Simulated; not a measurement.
# I2NC5H3, PBE: a self-consistent calculation at fixed positions

Program: an electronic-structure code (development build), plane waves with its own PAW datasets. The cell comes from a database entry, at a slightly scaled volume.

## Input

Lengths are in Å, energies in eV and positions fractional. Keys for the starting density, mixing and convergence are left out.

```yaml
crystal:
  lattice:
    - [-3.439798, 0.0, 3.132416]
    - [3.439798, 0.0, 3.132416]
    - [0.0, 8.600126, 3.132416]
  atoms:
    - { symbol: I, position: [0.02609, 0.02609, 0.65822] }
    - { symbol: I, position: [0.68431, 0.68431, 0.34178] }
    - { symbol: "N", position: [0.7865, 0.7865, 0.0] }
    - { symbol: C, position: [0.7396, 0.7396, 0.8684] }
    - { symbol: C, position: [0.608, 0.608, 0.1316] }
    - { symbol: C, position: [0.5213, 0.5213, 0.858] }
    - { symbol: C, position: [0.3793, 0.3793, 0.142] }
    - { symbol: H, position: [0.493913, 0.493913, 0.747531] }
    - { symbol: H, position: [0.241444, 0.241444, 0.252469] }
    - { symbol: C, position: [0.342, 0.342, 0.0] }
    - { symbol: H, position: [0.169305, 0.169305, 0.0] }
kpoints:
  mp_grid: { grid: [4, 4, 2], shift: [0.5, 0.5, 0.5] }
magnetization:
  spin_polarized: false
scf:
  occupations: { method: fermi_dirac }
  lower_state_search: "off"
hamiltonian:
  pseudopotentials: { kind: paw }
  xc: pbe
basis:
  ecutwfc: 420
```

## Result

- Free energy: -16710.5131 eV per cell, -1519.1376 eV per atom (its zero depends on the PAW datasets)
- Energy extrapolated to zero smearing: -16710.5131 eV per cell
- Valence electrons: 62
- k-points at the start of the run: 10
- Spin: not polarised

Electrons near each atom are the smooth valence density's integral over a sphere (radii in Å: I 1.40, N 1.02, C 1.06, H 0.66). The spheres may overlap, only waves up to 11 Å⁻¹ are summed, and the values aren't ionic charges.

| Atom | Electrons |
|---|---|
| I 1 | 15.12 |
| I 2 | 15.12 |
| N 3 | 5.50 |
| C 4 | 4.61 |
| C 5 | 4.61 |
| C 6 | 4.68 |
| C 7 | 4.68 |
| H 8 | 0.87 |
| H 9 | 0.87 |
| C 10 | 4.67 |
| H 11 | 0.87 |

Long-wave Fourier components of the smooth valence density, as its integral over the cell times exp(-iG·r), in electrons:

| h k l | d, Å | Re | Im |
|---|---|---|---|
| 0 0 1 | 8.600 | 1.89 | 0.00 |
| 0 1 0 | 4.473 | -1.27 | 13.0 |
| 0 1 1 | 4.473 | -1.27 | 13.0 |
| 1 0 0 | 4.473 | -1.27 | 13.0 |
| 1 0 1 | 4.473 | -1.27 | 13.0 |
| 0 0 2 | 4.300 | -5.87 | 0.00 |
| 0 1 2 | 3.603 | -15.8 | -15.7 |
| 0 1 -1 | 3.603 | -15.8 | -15.7 |
| 1 0 2 | 3.603 | -15.8 | -15.7 |
| 1 0 -1 | 3.603 | -15.8 | -15.7 |
| 1 -1 0 | 3.440 | 41.0 | 0.00 |
| 1 -1 1 | 3.194 | 1.52 | 0.00 |
| 1 -1 -1 | 3.194 | 1.52 | 0.00 |
| 1 1 1 | 3.132 | -8.33 | 23.8 |

This state isn't known to be the ground state.
